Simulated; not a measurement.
# LaCsNb2O7, PBE: a self-consistent calculation at fixed positions

Program: an electronic-structure code (development build), plane waves with its own PAW datasets. The cell matches entry 2004917 of the Crystallography Open Database, at 1.033 times its volume per atom.

## Input

Lengths are in Å, energies in eV and positions fractional. Keys for the starting density, mixing and convergence are left out.

```yaml
crystal:
  lattice:
    - [3.950616, 0.0, 0.0]
    - [0.0, 3.950616, 0.0]
    - [0.0, 0.0, 11.281698]
  atoms:
    - { symbol: La, position: [0.0, 0.0, 0.0] }
    - { symbol: Cs, position: [0.0, 0.0, 0.5] }
    - { symbol: Nb, position: [0.5, 0.5, 0.20139] }
    - { symbol: Nb, position: [0.5, 0.5, 0.79861] }
    - { symbol: O, position: [0.0, 0.5, 0.1634] }
    - { symbol: O, position: [0.5, 0.0, 0.1634] }
    - { symbol: O, position: [0.0, 0.5, 0.8366] }
    - { symbol: O, position: [0.5, 0.0, 0.8366] }
    - { symbol: O, position: [0.5, 0.5, 0.3569] }
    - { symbol: O, position: [0.5, 0.5, 0.6431] }
    - { symbol: O, position: [0.5, 0.5, 0.0] }
kpoints:
  mp_grid: { grid: [5, 5, 2], shift: [0.0, 0.0, 0.5] }
magnetization:
  spin_polarized: false
scf:
  occupations: { method: fermi_dirac }
  lower_state_search: "off"
hamiltonian:
  pseudopotentials: { kind: paw }
  xc: pbe
basis:
  ecutwfc: 420
```

## Result

- Free energy: -25011.3456 eV per cell, -2273.7587 eV per atom (its zero depends on the PAW datasets)
- Energy extrapolated to zero smearing: -25011.3455 eV per cell
- Valence electrons: 88
- k-points at the start of the run: 6
- Spin: not polarised

Electrons near each atom are the smooth valence density's integral over a sphere (radii in Å: La 1.40, Cs 1.40, Nb 1.40, O 0.95). The spheres may overlap, only waves up to 11 Å⁻¹ are summed, and the values aren't ionic charges.

| Atom | Electrons |
|---|---|
| La 1 | 8.08 |
| Cs 2 | 6.69 |
| Nb 3 | 12.20 |
| Nb 4 | 12.20 |
| O 5 | 5.76 |
| O 6 | 5.76 |
| O 7 | 5.76 |
| O 8 | 5.76 |
| O 9 | 5.74 |
| O 10 | 5.74 |
| O 11 | 5.67 |

Long-wave Fourier components of the smooth valence density, as its integral over the cell times exp(-iG·r), in electrons:

| h k l | d, Å | Re | Im |
|---|---|---|---|
| 0 0 1 | 11.282 | 20.0 | 0.00 |
| 0 0 2 | 5.641 | -9.93 | 0.00 |
| 0 1 0 | 3.951 | -22.1 | 0.00 |
| 1 0 0 | 3.951 | -22.1 | 0.00 |
| 0 0 3 | 3.761 | -17.6 | 0.00 |
| 0 1 1 | 3.729 | -2.47 | 0.00 |
| 0 1 -1 | 3.729 | -2.47 | 0.00 |
| 1 0 1 | 3.729 | -2.47 | 0.00 |
| 1 0 -1 | 3.729 | -2.47 | 0.00 |
| 0 1 2 | 3.236 | 17.0 | 0.00 |
| 0 1 -2 | 3.236 | 17.0 | 0.00 |
| 1 0 2 | 3.236 | 17.0 | 0.00 |
| 1 0 -2 | 3.236 | 17.0 | 0.00 |
| 0 0 4 | 2.820 | -2.80 | 0.00 |

This state isn't known to be the ground state.
